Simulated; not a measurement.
# Br6Cr2Cs, PBE: a self-consistent calculation at fixed positions

Program: an electronic-structure code (development build), plane waves with its own PAW datasets. The cell is a crystal's, with a point defect. It was generated, and needn't be a real material.

## Input

Lengths are in Å, energies in eV and positions fractional. Keys for the starting density, mixing and convergence are left out.

```yaml
crystal:
  lattice:
    - [3.696947, 6.561204, 0.133273]
    - [-3.550143, 6.476447, -0.064279]
    - [0.169383, 0.034153, 6.294829]
  atoms:
    - { symbol: Br, position: [0.179944, 0.689135, 0.294108] }
    - { symbol: Br, position: [0.31785, 0.84657, 0.747477] }
    - { symbol: Br, position: [0.157753, 0.164522, 0.253559] }
    - { symbol: Br, position: [0.873694, 0.277729, 0.775436] }
    - { symbol: Br, position: [0.686974, 0.169512, 0.27761] }
    - { symbol: Br, position: [0.833403, 0.792979, 0.785974] }
    - { symbol: Cr, position: [0.982603, 0.012324, 0.013421] }
    - { symbol: Cr, position: [0.983445, 0.003616, 0.506988] }
    - { symbol: Cs, position: [0.383113, 0.299791, 0.78092] }
kpoints:
  mp_grid: { grid: [3, 3, 3], shift: [0.0, 0.0, 0.5] }
magnetization:
  spin_polarized: false
scf:
  occupations: { method: fermi_dirac, width: 0.108 }
  lower_state_search: "off"
hamiltonian:
  pseudopotentials: { kind: paw }
  xc: pbe
total_charge: -2
basis:
  ecutwfc: 420
```

## Result

- Free energy: -29120.3522 eV per cell, -3235.5947 eV per atom (its zero depends on the PAW datasets)
- Energy extrapolated to zero smearing: -29120.1375 eV per cell
- Valence electrons: 81
- k-points at the start of the run: 14
- Spin: not polarised

Electrons near each atom are the smooth valence density's integral over a sphere (radii in Å: Br 1.40, Cr 1.40, Cs 1.40). The spheres may overlap, only waves up to 11 Å⁻¹ are summed, and the values aren't ionic charges.

| Atom | Electrons |
|---|---|
| Br 1 | 6.25 |
| Br 2 | 6.17 |
| Br 3 | 6.16 |
| Br 4 | 6.36 |
| Br 5 | 6.26 |
| Br 6 | 6.12 |
| Cr 7 | 13.42 |
| Cr 8 | 13.49 |
| Cs 9 | 6.73 |

Long-wave Fourier components of the smooth valence density, as its integral over the cell times exp(-iG·r), in electrons:

| h k l | d, Å | Re | Im |
|---|---|---|---|
| 1 1 0 | 6.517 | 29.9 | 5.63 |
| 1 0 0 | 6.389 | 28.2 | -2.69 |
| 0 0 1 | 6.288 | 0.68 | 6.13 |
| 0 1 0 | 6.268 | 30.5 | -7.56 |
| 1 0 1 | 4.604 | -3.45 | -2.03 |
| 1 1 1 | 4.547 | 0.52 | -5.58 |
| 0 1 -1 | 4.535 | 2.74 | 0.11 |
| 1 1 -1 | 4.503 | -4.79 | 3.64 |
| 1 0 -1 | 4.369 | 3.36 | 4.74 |
| 0 1 1 | 4.349 | -3.07 | -3.53 |
| 2 1 0 | 3.763 | 16.9 | -0.92 |
| 1 2 0 | 3.689 | 18.4 | -2.90 |
| 1 -1 0 | 3.619 | 17.0 | 2.21 |
| 2 1 1 | 3.282 | 2.92 | 2.13 |

This state isn't known to be the ground state.
